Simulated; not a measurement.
# Be3Co3Pt3CeMg2, r2SCAN: a self-consistent calculation at fixed positions

Program: an electronic-structure code (development build), plane waves with its own PAW datasets. The cell is a stack of two films. It was generated, and needn't be a real material.

## Input

Lengths are in Å, energies in eV and positions fractional. Keys for the starting density, mixing and convergence are left out.

```yaml
crystal:
  lattice:
    - [3.414981, -0.013137, 0.069825]
    - [0.018571, -4.657233, -0.010161]
    - [0.246941, 0.025419, 11.847911]
  atoms:
    - { symbol: Be, position: [0.625091, 0.647943, 0.048232] }
    - { symbol: Be, position: [0.6698, 0.125214, 0.149721] }
    - { symbol: Be, position: [0.634926, 0.629489, 0.233462] }
    - { symbol: Co, position: [0.124154, 0.148401, 0.043691] }
    - { symbol: Co, position: [0.102312, 0.622318, 0.138402] }
    - { symbol: Co, position: [0.137758, 0.128211, 0.251539] }
    - { symbol: Pt, position: [0.110482, 0.257006, 0.746428] }
    - { symbol: Pt, position: [0.124885, 0.759212, 0.741182] }
    - { symbol: Pt, position: [0.094993, 0.011229, 0.438015] }
    - { symbol: Ce, position: [0.579914, 0.51131, 0.446542] }
    - { symbol: Mg, position: [0.610559, 0.015937, 0.654942] }
    - { symbol: Mg, position: [0.611098, 0.492089, 0.842808] }
kpoints:
  mp_grid: { grid: [5, 4, 2], shift: [0.5, 0.0, 0.5] }
magnetization:
  spin_polarized: false
scf:
  occupations: { method: fermi_dirac }
  lower_state_search: standard
hamiltonian:
  pseudopotentials: { kind: paw }
  xc: r2scan
basis:
  ecutwfc: 500
```

## Result

- Free energy: -63720.2806 eV per cell, -5310.0234 eV per atom (its zero depends on the PAW datasets)
- Energy extrapolated to zero smearing: -63720.0509 eV per cell
- Valence electrons: 143
- k-points at the start of the run: 20
- Spin: not polarised

Electrons near each atom are the smooth valence density's integral over a sphere (radii in Å: Be 1.31, Co 1.39, Pt 1.40, Ce 1.40, Mg 1.40). The spheres may overlap, only waves up to 11 Å⁻¹ are summed, and the values aren't ionic charges.

| Atom | Electrons |
|---|---|
| Be 1 | 2.18 |
| Be 2 | 2.55 |
| Be 3 | 2.28 |
| Co 4 | 16.52 |
| Co 5 | 17.07 |
| Co 6 | 16.91 |
| Pt 7 | 17.77 |
| Pt 8 | 17.69 |
| Pt 9 | 17.16 |
| Ce 10 | 9.42 |
| Mg 11 | 10.04 |
| Mg 12 | 9.74 |

Long-wave Fourier components of the smooth valence density, as its integral over the cell times exp(-iG·r), in electrons:

| h k l | d, Å | Re | Im |
|---|---|---|---|
| 0 0 1 | 11.840 | 1.57 | 2.81 |
| 0 0 2 | 5.920 | -25.5 | -11.7 |
| 0 1 0 | 4.657 | 14.8 | -13.1 |
| 0 1 -1 | 4.341 | -9.31 | 2.99 |
| 0 1 1 | 4.327 | -18.7 | -10.9 |
| 0 0 3 | 3.947 | -8.65 | -45.1 |
| 0 1 -2 | 3.668 | -1.15 | 2.91 |
| 0 1 2 | 3.652 | 8.12 | -4.32 |
| 1 0 0 | 3.413 | 39.3 | -36.8 |
| 1 0 1 | 3.316 | -1.18 | -21.1 |
| 1 0 -1 | 3.244 | 20.7 | 3.92 |
| 0 1 -3 | 3.018 | 19.2 | -14.9 |
| 1 0 2 | 3.011 | -19.9 | 0.25 |
| 0 1 3 | 3.004 | 30.3 | -11.7 |

This state isn't known to be the ground state.
